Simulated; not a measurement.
# Bi4Nd2Au2, PBE: a self-consistent calculation at fixed positions

Program: an electronic-structure code (development build), plane waves with its own PAW datasets. The cell is strained, with displaced atoms. It was generated, and needn't be a real material.

## Input

Lengths are in Å, energies in eV and positions fractional. Keys for the starting density, mixing and convergence are left out.

```yaml
crystal:
  lattice:
    - [4.590543, -2.9e-05, -0.002774]
    - [-2.9e-05, 4.585221, 0.000836]
    - [-0.005942, 0.001792, 9.82956]
  atoms:
    - { symbol: Bi, position: [0.265875, 0.251806, 0.827893] }
    - { symbol: Bi, position: [0.78933, 0.763777, 0.208749] }
    - { symbol: Nd, position: [0.788305, 0.707022, 0.768653] }
    - { symbol: Nd, position: [0.251736, 0.232144, 0.261615] }
    - { symbol: Bi, position: [0.748834, 0.297324, 0.506706] }
    - { symbol: Bi, position: [0.265383, 0.734556, 0.504283] }
    - { symbol: Au, position: [0.720662, 0.253952, 0.008981] }
    - { symbol: Au, position: [0.237042, 0.761401, 0.045839] }
kpoints:
  mp_grid: { grid: [4, 4, 2], shift: [0.5, 0.0, 0.5] }
magnetization:
  spin_polarized: false
scf:
  occupations: { method: fermi_dirac }
  lower_state_search: "off"
hamiltonian:
  pseudopotentials: { kind: paw }
  xc: pbe
basis:
  ecutwfc: 420
```

## Result

- Free energy: -90547.4706 eV per cell, -11318.4338 eV per atom (its zero depends on the PAW datasets)
- Energy extrapolated to zero smearing: -90546.8727 eV per cell
- Valence electrons: 126
- k-points at the start of the run: 16
- Spin: not polarised

Electrons near each atom are the smooth valence density's integral over a sphere (radii in Å: Bi 1.40, Nd 1.40, Au 1.40). The spheres may overlap, only waves up to 11 Å⁻¹ are summed, and the values aren't ionic charges.

| Atom | Electrons |
|---|---|
| Bi 1 | 12.95 |
| Bi 2 | 13.00 |
| Nd 3 | 11.55 |
| Nd 4 | 11.60 |
| Bi 5 | 12.93 |
| Bi 6 | 12.93 |
| Au 7 | 17.86 |
| Au 8 | 17.91 |

Long-wave Fourier components of the smooth valence density, as its integral over the cell times exp(-iG·r), in electrons:

| h k l | d, Å | Re | Im |
|---|---|---|---|
| 0 0 1 | 9.830 | 18.2 | -6.43 |
| 0 0 2 | 4.915 | 15.4 | -4.23 |
| 1 0 0 | 4.590 | 1.13 | -0.77 |
| 0 1 0 | 4.585 | -4.30 | 0.02 |
| 1 0 -1 | 4.161 | 2.27 | 1.10 |
| 1 0 1 | 4.157 | -2.30 | -1.62 |
| 0 1 1 | 4.156 | 9.64 | -6.48 |
| 0 1 -1 | 4.155 | -0.59 | 3.28 |
| 1 0 -2 | 3.357 | -11.1 | 1.30 |
| 0 1 2 | 3.353 | 13.9 | -5.03 |
| 1 0 2 | 3.353 | 0.24 | -1.97 |
| 0 1 -2 | 3.352 | -18.9 | -3.03 |
| 0 0 3 | 3.276 | -12.1 | -4.38 |
| 1 -1 0 | 3.244 | -11.0 | -12.0 |

This state isn't known to be the ground state.
